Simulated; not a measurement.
# F4H4Br2, a composed functional: a self-consistent calculation at fixed positions

Program: an electronic-structure code (development build), plane waves with its own PAW datasets. The cell is a known structure type with other elements put in, then strained and with its atoms displaced. It was generated, and needn't be a real material.

## Input

Lengths are in Å, energies in eV and positions fractional. Keys for the starting density, mixing and convergence are left out.

```yaml
crystal:
  lattice:
    - [7.006257, -0.002573, -0.003136]
    - [-0.001577, 4.29295, 0.000972]
    - [-1.626043, 0.001713, 4.935775]
  atoms:
    - { symbol: F, position: [0.190288, 0.835371, 0.358357] }
    - { symbol: F, position: [0.799234, 0.377718, 0.646413] }
    - { symbol: H, position: [0.143846, 0.601434, 0.278886] }
    - { symbol: H, position: [0.837961, 0.095714, 0.683167] }
    - { symbol: H, position: [0.297406, 0.896137, 0.609153] }
    - { symbol: H, position: [0.733569, 0.378281, 0.439544] }
    - { symbol: Br, position: [0.360811, 0.005529, 0.162629] }
    - { symbol: Br, position: [0.644498, 0.483258, 0.822005] }
    - { symbol: F, position: [0.014708, 0.059017, 0.24381] }
    - { symbol: F, position: [0.983391, 0.565359, 0.750051] }
kpoints:
  mp_grid: { grid: [3, 4, 4], shift: [0.0, 0.0, 0.5] }
magnetization:
  spin_polarized: false
scf:
  occupations: { method: gaussian, width: 0.0176 }
  lower_state_search: "off"
hamiltonian:
  pseudopotentials: { kind: paw }
  xc: { exchange: r2scan, correlation: pbe }
basis:
  ecutwfc: 500
```

## Result

- Free energy: -8861.6506 eV per cell, -886.1651 eV per atom (its zero depends on the PAW datasets)
- Energy extrapolated to zero smearing: -8861.6496 eV per cell
- Valence electrons: 46
- k-points at the start of the run: 24
- Spin: not polarised

Electrons near each atom are the smooth valence density's integral over a sphere (radii in Å: F 0.96, H 0.66, Br 1.40). The spheres may overlap, only waves up to 11 Å⁻¹ are summed, and the values aren't ionic charges.

| Atom | Electrons |
|---|---|
| F 1 | 6.90 |
| F 2 | 7.11 |
| H 3 | 0.66 |
| H 4 | 0.49 |
| H 5 | 0.45 |
| H 6 | 0.81 |
| Br 7 | 6.18 |
| Br 8 | 6.72 |
| F 9 | 6.75 |
| F 10 | 6.82 |

Long-wave Fourier components of the smooth valence density, as its integral over the cell times exp(-iG·r), in electrons:

| h k l | d, Å | Re | Im |
|---|---|---|---|
| 1 0 0 | 6.654 | 11.0 | 0.23 |
| 0 0 1 | 4.935 | -4.00 | 0.38 |
| 1 0 -1 | 4.737 | 12.0 | -0.01 |
| 0 1 0 | 4.293 | -0.76 | 0.63 |
| 1 -1 0 | 3.608 | -9.53 | -14.4 |
| 1 1 0 | 3.606 | 8.83 | -12.2 |
| 1 0 1 | 3.477 | -18.6 | -0.66 |
| 2 0 0 | 3.327 | 0.44 | -0.18 |
| 2 0 -1 | 3.275 | 8.31 | 1.39 |
| 0 1 1 | 3.240 | 3.68 | -21.2 |
| 0 1 -1 | 3.238 | -1.54 | 19.4 |
| 1 -1 -1 | 3.182 | 2.42 | 10.3 |
| 1 1 -1 | 3.180 | -4.75 | 10.2 |
| 1 1 1 | 2.702 | -5.66 | -6.80 |

This state isn't known to be the ground state.
